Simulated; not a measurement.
# Dy4Ge4O2, PBE: a self-consistent calculation at fixed positions

Program: an electronic-structure code (development build), plane waves with its own PAW datasets. The cell is a known structure type with other elements put in, then strained and with its atoms displaced. It was generated, and needn't be a real material.

## Input

Lengths are in Å, energies in eV and positions fractional. Keys for the starting density, mixing and convergence are left out.

```yaml
crystal:
  lattice:
    - [7.099418, 0.101884, -0.101734]
    - [0.101884, 6.780426, -0.029528]
    - [-0.062194, -0.018052, 4.420699]
  atoms:
    - { symbol: Dy, position: [0.17214, 0.671955, 0.512365] }
    - { symbol: Dy, position: [0.316055, 0.185685, 0.488552] }
    - { symbol: Dy, position: [0.825663, 0.335002, 0.498945] }
    - { symbol: Dy, position: [0.686835, 0.825163, 0.514147] }
    - { symbol: Ge, position: [0.630345, 0.122629, 0.999625] }
    - { symbol: Ge, position: [0.883204, 0.627231, 0.984327] }
    - { symbol: Ge, position: [0.375552, 0.864283, 0.998764] }
    - { symbol: Ge, position: [0.127361, 0.37206, 0.999547] }
    - { symbol: O, position: [0.008743, 0.003199, 0.002319] }
    - { symbol: O, position: [0.49757, 0.501442, 0.00372] }
kpoints:
  mp_grid: { grid: [3, 3, 4], shift: [0.0, 0.0, 0.0] }
magnetization:
  spin_polarized: false
scf:
  occupations: { method: fermi_dirac }
  lower_state_search: "off"
hamiltonian:
  pseudopotentials: { kind: paw }
  xc: pbe
basis:
  ecutwfc: 420
```

## Result

- Free energy: -60722.5681 eV per cell, -6072.2568 eV per atom (its zero depends on the PAW datasets)
- Energy extrapolated to zero smearing: -60721.0446 eV per cell
- Valence electrons: 148
- k-points at the start of the run: 19
- Spin: not polarised

Electrons near each atom are the smooth valence density's integral over a sphere (radii in Å: Dy 1.40, Ge 1.40, O 0.95). The spheres may overlap, only waves up to 11 Å⁻¹ are summed, and the values aren't ionic charges.

| Atom | Electrons |
|---|---|
| Dy 1 | 17.93 |
| Dy 2 | 17.92 |
| Dy 3 | 17.91 |
| Dy 4 | 17.94 |
| Ge 5 | 12.89 |
| Ge 6 | 13.03 |
| Ge 7 | 12.88 |
| Ge 8 | 13.02 |
| O 9 | 5.32 |
| O 10 | 5.32 |

Long-wave Fourier components of the smooth valence density, as its integral over the cell times exp(-iG·r), in electrons:

| h k l | d, Å | Re | Im |
|---|---|---|---|
| 1 0 0 | 7.095 | 3.10 | -0.43 |
| 0 1 0 | 6.778 | -2.58 | 0.50 |
| 1 1 0 | 4.974 | -27.2 | 1.56 |
| 1 -1 0 | 4.831 | -24.0 | 0.97 |
| 0 0 1 | 4.419 | -5.66 | 2.48 |
| 1 0 -1 | 3.800 | 0.19 | -2.03 |
| 0 1 -1 | 3.715 | 5.75 | 1.60 |
| 1 0 1 | 3.704 | -3.26 | 0.37 |
| 0 1 1 | 3.689 | -2.20 | -0.31 |
| 2 0 0 | 3.547 | -25.6 | -0.30 |
| 0 2 0 | 3.389 | -24.0 | 1.45 |
| 1 1 -1 | 3.346 | 3.51 | 0.32 |
| 1 -1 -1 | 3.283 | -0.89 | 2.72 |
| 1 1 1 | 3.263 | 1.39 | -1.48 |

This state isn't known to be the ground state.
